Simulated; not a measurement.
# Cu12S12, a composed functional: a self-consistent calculation at fixed positions

Program: an electronic-structure code (development build), plane waves with its own PAW datasets. The cell is strained, with displaced atoms. It was generated, and needn't be a real material.

## Input

Lengths are in Å, energies in eV and positions fractional. Keys for the starting density, mixing and convergence are left out.

```yaml
crystal:
  lattice:
    - [5.29619, 3.078044, 0.117727]
    - [-1.880519, 3.27744, -0.0295]
    - [3.905429, -0.063355, 15.707827]
  atoms:
    - { symbol: Cu, position: [0.209681, 0.127267, 0.248545] }
    - { symbol: Cu, position: [0.706591, 0.628916, 0.251571] }
    - { symbol: Cu, position: [0.291684, 0.378231, 0.748217] }
    - { symbol: Cu, position: [0.788515, 0.876411, 0.750782] }
    - { symbol: Cu, position: [0.116274, 0.549856, 0.108563] }
    - { symbol: Cu, position: [0.61354, 0.047631, 0.106867] }
    - { symbol: Cu, position: [0.029421, 0.301632, 0.60895] }
    - { symbol: Cu, position: [0.522294, 0.810815, 0.608282] }
    - { symbol: Cu, position: [0.460338, 0.176686, 0.392622] }
    - { symbol: Cu, position: [0.969589, 0.682739, 0.391626] }
    - { symbol: Cu, position: [0.38334, 0.946042, 0.895507] }
    - { symbol: Cu, position: [0.886331, 0.434385, 0.893498] }
    - { symbol: S, position: [0.04684, 0.623856, 0.251007] }
    - { symbol: S, position: [0.548112, 0.115823, 0.252576] }
    - { symbol: S, position: [0.455835, 0.880546, 0.750737] }
    - { symbol: S, position: [0.962719, 0.367608, 0.747598] }
    - { symbol: S, position: [0.45859, 0.53354, 0.062761] }
    - { symbol: S, position: [0.9658, 0.030331, 0.063551] }
    - { symbol: S, position: [0.212574, 0.777902, 0.561476] }
    - { symbol: S, position: [0.720561, 0.287888, 0.562718] }
    - { symbol: S, position: [0.283926, 0.729124, 0.433251] }
    - { symbol: S, position: [0.783941, 0.227207, 0.439359] }
    - { symbol: S, position: [0.037844, 0.967258, 0.933491] }
    - { symbol: S, position: [0.535975, 0.466967, 0.938548] }
kpoints:
  mp_grid: { grid: [3, 5, 2], shift: [0.5, 0.0, 0.0] }
magnetization:
  spin_polarized: false
scf:
  occupations: { method: fermi_dirac }
  lower_state_search: "off"
hamiltonian:
  pseudopotentials: { kind: paw }
  xc: { exchange: { slater: 0.34, rpbe: 0.66 }, correlation: lda }
basis:
  ecutwfc: 420
```

## Result

- Free energy: -90364.2067 eV per cell, -3765.1753 eV per atom (its zero depends on the PAW datasets)
- Energy extrapolated to zero smearing: -90364.0897 eV per cell
- Valence electrons: 300
- k-points at the start of the run: 16
- Spin: not polarised

Electrons near each atom are the smooth valence density's integral over a sphere (radii in Å: Cu 1.40, S 1.32). The spheres may overlap, only waves up to 11 Å⁻¹ are summed, and the values aren't ionic charges.

| Atom | Electrons |
|---|---|
| Cu 1 | 19.20 |
| Cu 2 | 19.24 |
| Cu 3 | 19.27 |
| Cu 4 | 19.20 |
| Cu 5 | 19.15 |
| Cu 6 | 19.02 |
| Cu 7 | 19.16 |
| Cu 8 | 19.02 |
| Cu 9 | 19.15 |
| Cu 10 | 19.12 |
| Cu 11 | 19.12 |
| Cu 12 | 19.09 |
| S 13 | 5.98 |
| S 14 | 5.98 |
| S 15 | 5.97 |
| S 16 | 5.99 |
| S 17 | 5.93 |
| S 18 | 5.76 |
| S 19 | 5.76 |
| S 20 | 5.84 |
| S 21 | 5.84 |
| S 22 | 5.83 |
| S 23 | 5.83 |
| S 24 | 5.89 |

Long-wave Fourier components of the smooth valence density, as the integral over the cell of the density times exp(-iG·r), in electrons:

| h k l | d, Å | Re | Im |
|---|---|---|---|
| 0 0 1 | 15.624 | 0.12 | -0.33 |
| 0 0 2 | 7.812 | -32.4 | -0.17 |
| 1 0 1 | 6.052 | -0.78 | 0.86 |
| 1 0 0 | 5.965 | -0.21 | -2.64 |
| 1 0 2 | 5.368 | -1.07 | 0.11 |
| 0 0 3 | 5.208 | 2.54 | 0.34 |
| 1 0 -1 | 5.193 | 0.21 | 0.33 |
| 1 0 3 | 4.459 | -1.44 | -0.40 |
| 1 0 -2 | 4.293 | 0.50 | -0.71 |
| 0 0 4 | 3.906 | -37.7 | 2.27 |
| 0 1 -1 | 3.758 | -1.84 | -0.78 |
| 0 1 0 | 3.744 | 2.07 | -0.64 |
| 1 0 4 | 3.674 | 1.36 | 2.49 |
| 0 1 -2 | 3.570 | 0.95 | -0.87 |

This state isn't known to be the ground state.
